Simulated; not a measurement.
# P2O4S2Rb2, BLYP: a self-consistent calculation at fixed positions

Program: an electronic-structure code (development build), plane waves with its own PAW datasets. The cell is a known structure type with other elements put in, at an estimated volume. It was generated, and needn't be a real material.

## Input

Lengths are in Å, energies in eV and positions fractional. Keys for the starting density, mixing and convergence are left out.

```yaml
crystal:
  lattice:
    - [7.242128, 0.0, 0.0]
    - [0.0, 5.949618, 0.0]
    - [-1.422575, 0.0, 4.688138]
  atoms:
    - { symbol: P, position: [0.8754, 0.25, 0.7676] }
    - { symbol: P, position: [0.1246, 0.75, 0.2324] }
    - { symbol: O, position: [0.6963, 0.0418, 0.3311] }
    - { symbol: O, position: [0.3037, 0.5418, 0.6689] }
    - { symbol: O, position: [0.3037, 0.9582, 0.6689] }
    - { symbol: O, position: [0.6963, 0.4582, 0.3311] }
    - { symbol: S, position: [0.83, 0.25, 0.4204] }
    - { symbol: S, position: [0.17, 0.75, 0.5796] }
    - { symbol: Rb, position: [0.28592, 0.25, 0.1555] }
    - { symbol: Rb, position: [0.71408, 0.75, 0.8445] }
kpoints:
  mp_grid: { grid: [3, 3, 4], shift: [0.0, 0.0, 0.0] }
magnetization:
  spin_polarized: false
scf:
  occupations: { method: cold, width: 0.1324 }
  lower_state_search: "off"
hamiltonian:
  pseudopotentials: { kind: paw }
  xc: blyp
basis:
  ecutwfc: 420
```

## Result

- Free energy: -12157.4154 eV per cell, -1215.7415 eV per atom (its zero depends on the PAW datasets)
- Energy extrapolated to zero smearing: -12157.4152 eV per cell
- Valence electrons: 64
- k-points at the start of the run: 14
- Spin: not polarised

Electrons near each atom are the smooth valence density's integral over a sphere (radii in Å: P 1.39, O 0.95, S 1.32, Rb 1.40). The spheres may overlap, only waves up to 11 Å⁻¹ are summed, and the values aren't ionic charges.

| Atom | Electrons |
|---|---|
| P 1 | 5.33 |
| P 2 | 5.33 |
| O 3 | 5.77 |
| O 4 | 5.77 |
| O 5 | 5.77 |
| O 6 | 5.77 |
| S 7 | 7.81 |
| S 8 | 7.81 |
| Rb 9 | 7.49 |
| Rb 10 | 7.49 |

Long-wave Fourier components of the smooth valence density, as its integral over the cell times exp(-iG·r), in electrons:

| h k l | d, Å | Re | Im |
|---|---|---|---|
| 1 0 0 | 6.930 | -0.33 | 0.00 |
| 0 0 1 | 4.688 | -9.92 | 0.00 |
| 1 0 -1 | 4.543 | -7.50 | 0.00 |
| 1 1 0 | 4.514 | 4.51 | 0.00 |
| 1 -1 0 | 4.514 | -4.51 | 0.00 |
| 0 1 1 | 3.682 | -11.1 | 0.00 |
| 0 1 -1 | 3.682 | 11.1 | 0.00 |
| 1 1 -1 | 3.611 | -17.9 | 0.00 |
| 1 -1 -1 | 3.611 | 17.9 | 0.00 |
| 2 0 0 | 3.465 | -26.9 | 0.00 |
| 1 0 1 | 3.446 | 6.96 | 0.00 |
| 2 0 -1 | 3.279 | 14.0 | 0.00 |
| 2 1 0 | 2.994 | 8.58 | 0.00 |
| 2 -1 0 | 2.994 | -8.58 | 0.00 |

This state isn't known to be the ground state.
